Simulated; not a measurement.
# Ta2S2O2, r2SCAN: a self-consistent calculation at fixed positions

Program: an electronic-structure code (development build), plane waves with its own PAW datasets. The cell is a known structure type with other elements put in, then strained and with its atoms displaced. It was generated, and needn't be a real material.

## Input

Lengths are in Å, energies in eV and positions fractional. Keys for the starting density, mixing and convergence are left out.

```yaml
crystal:
  lattice:
    - [3.596803, 0.055224, -0.037016]
    - [0.055224, 3.524343, 0.034859]
    - [-0.066184, 0.062326, 6.527505]
  atoms:
    - { symbol: Ta, position: [0.250234, 0.251537, 0.172604] }
    - { symbol: Ta, position: [0.674259, 0.766213, 0.774498] }
    - { symbol: S, position: [0.218483, 0.244831, 0.622249] }
    - { symbol: S, position: [0.81936, 0.737787, 0.337754] }
    - { symbol: O, position: [0.764309, 0.215987, 0.979009] }
    - { symbol: O, position: [0.202979, 0.746885, 0.04607] }
kpoints:
  mp_grid: { grid: [5, 5, 3], shift: [0.0, 0.0, 0.5] }
magnetization:
  spin_polarized: false
scf:
  occupations: { method: fermi_dirac }
  lower_state_search: "off"
hamiltonian:
  pseudopotentials: { kind: paw }
  xc: r2scan
basis:
  ecutwfc: 500
```

## Result

- Free energy: -22840.2648 eV per cell, -3806.7108 eV per atom (its zero depends on the PAW datasets)
- Energy extrapolated to zero smearing: -22840.1994 eV per cell
- Valence electrons: 50
- k-points at the start of the run: 38
- Spin: not polarised

Electrons near each atom are the smooth valence density's integral over a sphere (radii in Å: Ta 1.40, S 1.32, O 0.95). The spheres may overlap, only waves up to 11 Å⁻¹ are summed, and the values aren't ionic charges.

| Atom | Electrons |
|---|---|
| Ta 1 | 11.42 |
| Ta 2 | 10.92 |
| S 3 | 5.45 |
| S 4 | 5.48 |
| O 5 | 5.78 |
| O 6 | 5.89 |

Long-wave Fourier components of the smooth valence density, as its integral over the cell times exp(-iG·r), in electrons:

| h k l | d, Å | Re | Im |
|---|---|---|---|
| 0 0 1 | 6.526 | 11.4 | -0.50 |
| 1 0 0 | 3.595 | 0.39 | -0.93 |
| 0 1 0 | 3.523 | 1.53 | 0.11 |
| 0 0 2 | 3.263 | -3.55 | -5.37 |
| 1 0 -1 | 3.177 | 9.95 | 2.86 |
| 0 1 1 | 3.126 | -5.37 | -0.46 |
| 1 0 1 | 3.121 | -9.37 | -5.36 |
| 0 1 -1 | 3.074 | 7.24 | -2.80 |
| 1 1 0 | 2.556 | -6.07 | 0.07 |
| 1 -1 0 | 2.478 | 4.96 | 2.35 |
| 1 0 -2 | 2.442 | 14.5 | -0.71 |
| 0 1 2 | 2.418 | -5.22 | -2.80 |
| 1 0 2 | 2.391 | -8.01 | -2.23 |
| 1 1 -1 | 2.381 | 3.37 | 1.79 |

This state isn't known to be the ground state.
